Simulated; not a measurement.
# K4O5Cs2Ni2, a composed functional: a self-consistent calculation at fixed positions

Program: an electronic-structure code (development build), plane waves with its own PAW datasets. The cell is a known structure type with other elements put in, then strained and with its atoms displaced. It was generated, and needn't be a real material.

## Input

Lengths are in Å, energies in eV and positions fractional. Keys for the starting density, mixing and convergence are left out.

```yaml
crystal:
  lattice:
    - [3.450128, 5.660918, 0.093517]
    - [3.734393, -5.837545, -0.117893]
    - [0.242356, -0.135233, -6.911643]
  atoms:
    - { symbol: K, position: [0.777403, 0.215766, 0.008146] }
    - { symbol: K, position: [0.222269, 0.785317, 0.006959] }
    - { symbol: O, position: [0.568969, 0.858758, 0.76873] }
    - { symbol: O, position: [0.141953, 0.439092, 0.248718] }
    - { symbol: O, position: [0.426499, 0.127458, 0.222805] }
    - { symbol: O, position: [0.866277, 0.568677, 0.777733] }
    - { symbol: Cs, position: [0.326025, 0.312834, 0.80126] }
    - { symbol: Cs, position: [0.667098, 0.676679, 0.187433] }
    - { symbol: Ni, position: [0.218742, 0.208293, 0.310962] }
    - { symbol: Ni, position: [0.805595, 0.804715, 0.666426] }
    - { symbol: O, position: [0.9967, 0.994837, 0.494932] }
    - { symbol: K, position: [0.257273, 0.752511, 0.515338] }
    - { symbol: K, position: [0.773925, 0.268478, 0.493397] }
kpoints:
  mp_grid: { grid: [3, 3, 3], shift: [0.5, 0.0, 0.5] }
magnetization:
  spin_polarized: false
scf:
  occupations: { method: gaussian, width: 0.0143 }
  lower_state_search: "off"
hamiltonian:
  pseudopotentials: { kind: paw }
  xc:
    exchange: { pbe: { weight: 1.0, kappa: 1.038, mu: 0.1228 } }
    correlation: pbe
basis:
  ecutwfc: 420
```

## Result

- Free energy: -31604.9556 eV per cell, -2431.1504 eV per atom (its zero depends on the PAW datasets)
- Energy extrapolated to zero smearing: -31604.9556 eV per cell
- Valence electrons: 120
- k-points at the start of the run: 14
- Spin: not polarised

Electrons near each atom are the smooth valence density's integral over a sphere (radii in Å: K 1.40, O 0.95, Cs 1.40, Ni 1.38). The spheres may overlap, only waves up to 11 Å⁻¹ are summed, and the values aren't ionic charges.

| Atom | Electrons |
|---|---|
| K 1 | 7.89 |
| K 2 | 7.90 |
| O 3 | 5.51 |
| O 4 | 5.52 |
| O 5 | 5.55 |
| O 6 | 5.50 |
| Cs 7 | 6.69 |
| Cs 8 | 6.70 |
| Ni 9 | 18.00 |
| Ni 10 | 18.08 |
| O 11 | 5.57 |
| K 12 | 7.88 |
| K 13 | 7.87 |

Long-wave Fourier components of the smooth valence density, as its integral over the cell times exp(-iG·r), in electrons:

| h k l | d, Å | Re | Im |
|---|---|---|---|
| 0 0 1 | 6.907 | -12.9 | -1.43 |
| 0 1 0 | 6.219 | 9.63 | 0.25 |
| 1 0 0 | 5.957 | 8.73 | -1.13 |
| 1 -1 0 | 5.741 | 16.4 | -0.87 |
| 0 1 1 | 4.746 | -38.8 | -0.80 |
| 1 0 1 | 4.537 | -40.5 | 0.74 |
| 0 1 -1 | 4.506 | 23.8 | -2.08 |
| 1 -1 -1 | 4.497 | -15.0 | -0.66 |
| 1 0 -1 | 4.485 | 20.2 | -2.50 |
| 1 -1 1 | 4.337 | -15.3 | -1.62 |
| 1 1 0 | 3.587 | -19.3 | 0.85 |
| 0 0 2 | 3.454 | -14.8 | -3.18 |
| 1 -2 0 | 3.446 | 9.88 | -0.46 |
| 2 -1 0 | 3.312 | 4.75 | -0.83 |

This state isn't known to be the ground state.
